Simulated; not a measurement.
# Al4Hg2Se8, PBE: a self-consistent calculation at fixed positions

Program: an electronic-structure code (development build), plane waves with its own PAW datasets. The cell is a slab in vacuum. It was generated, and needn't be a real material.

## Input

Lengths are in Å, energies in eV and positions fractional. Keys for the starting density, mixing and convergence are left out.

```yaml
crystal:
  lattice:
    - [6.619041, 0.0, 0.0]
    - [-1.809344, -6.384099, 0.0]
    - [0.0, 0.0, 21.85186364]
  atoms:
    - { symbol: Al, position: [0.880399, 0.666596, 0.36125597] }
    - { symbol: Al, position: [0.392429, 0.114452, 0.53425386] }
    - { symbol: Hg, position: [0.329555, 0.633226, 0.46967348] }
    - { symbol: Hg, position: [0.844073, 0.127917, 0.61936503] }
    - { symbol: Se, position: [0.524393, 0.04254, 0.45424306] }
    - { symbol: Se, position: [0.006961, 0.537952, 0.63662427] }
    - { symbol: Se, position: [0.500048, 0.447474, 0.36351336] }
    - { symbol: Se, position: [0.955673, 0.969311, 0.54010515] }
    - { symbol: Se, position: [0.00028, 0.503738, 0.45105741] }
    - { symbol: Se, position: [0.456821, 0.002534, 0.6357699] }
    - { symbol: Se, position: [0.034137, 0.97452, 0.3650383] }
    - { symbol: Se, position: [0.50134, 0.509262, 0.54796261] }
    - { symbol: Al, position: [0.886655, 0.122029, 0.44892656] }
    - { symbol: Al, position: [0.372805, 0.623724, 0.63874403] }
kpoints:
  mp_grid: { grid: [3, 3, 1], shift: [0.0, 0.0, 0.0] }
magnetization:
  spin_polarized: false
scf:
  occupations: { method: fermi_dirac }
hamiltonian:
  pseudopotentials: { kind: paw }
  xc: pbe
basis:
  ecutwfc: 420
efield:
  axis: 3
  dipole_correction: true
```

## Result

- Free energy: -73530.1295 eV per cell, -5252.1521 eV per atom (its zero depends on the PAW datasets)
- Energy extrapolated to zero smearing: -73530.0954 eV per cell
- Valence electrons: 180
- k-points at the start of the run: 5
- Spin: not polarised

Electrons near each atom are the smooth valence density's integral over a sphere (radii in Å: Al 1.40, Hg 1.40, Se 1.40). The spheres may overlap, only waves up to 11 Å⁻¹ are summed, and the values aren't ionic charges.

| Atom | Electrons |
|---|---|
| Al 1 | 2.43 |
| Al 2 | 2.43 |
| Hg 3 | 19.01 |
| Hg 4 | 18.80 |
| Se 5 | 15.34 |
| Se 6 | 14.98 |
| Se 7 | 14.84 |
| Se 8 | 15.32 |
| Se 9 | 15.52 |
| Se 10 | 15.17 |
| Se 11 | 15.28 |
| Se 12 | 15.28 |
| Al 13 | 2.33 |
| Al 14 | 2.12 |

Long-wave Fourier components of the smooth valence density, as its integral over the cell times exp(-iG·r), in electrons:

| h k l | d, Å | Re | Im |
|---|---|---|---|
| 0 0 1 | 21.852 | -146 | 8.83 |
| 0 0 2 | 10.926 | 66.1 | -10.3 |
| 0 0 3 | 7.284 | 8.08 | 2.37 |
| 0 1 0 | 6.384 | 1.07 | 1.70 |
| 1 0 0 | 6.368 | 1.18 | -2.18 |
| 0 1 1 | 6.128 | 6.14 | 5.87 |
| 0 1 -1 | 6.128 | -3.85 | -13.3 |
| 1 0 1 | 6.114 | -8.22 | 8.85 |
| 1 0 -1 | 6.114 | 10.7 | -2.02 |
| 0 1 2 | 5.512 | -14.7 | -5.97 |
| 0 1 -2 | 5.512 | 1.43 | 23.4 |
| 1 0 2 | 5.502 | 8.66 | -14.5 |
| 1 0 -2 | 5.502 | -22.4 | 1.16 |
| 0 0 4 | 5.463 | -37.4 | 10.9 |

This state isn't known to be the ground state.
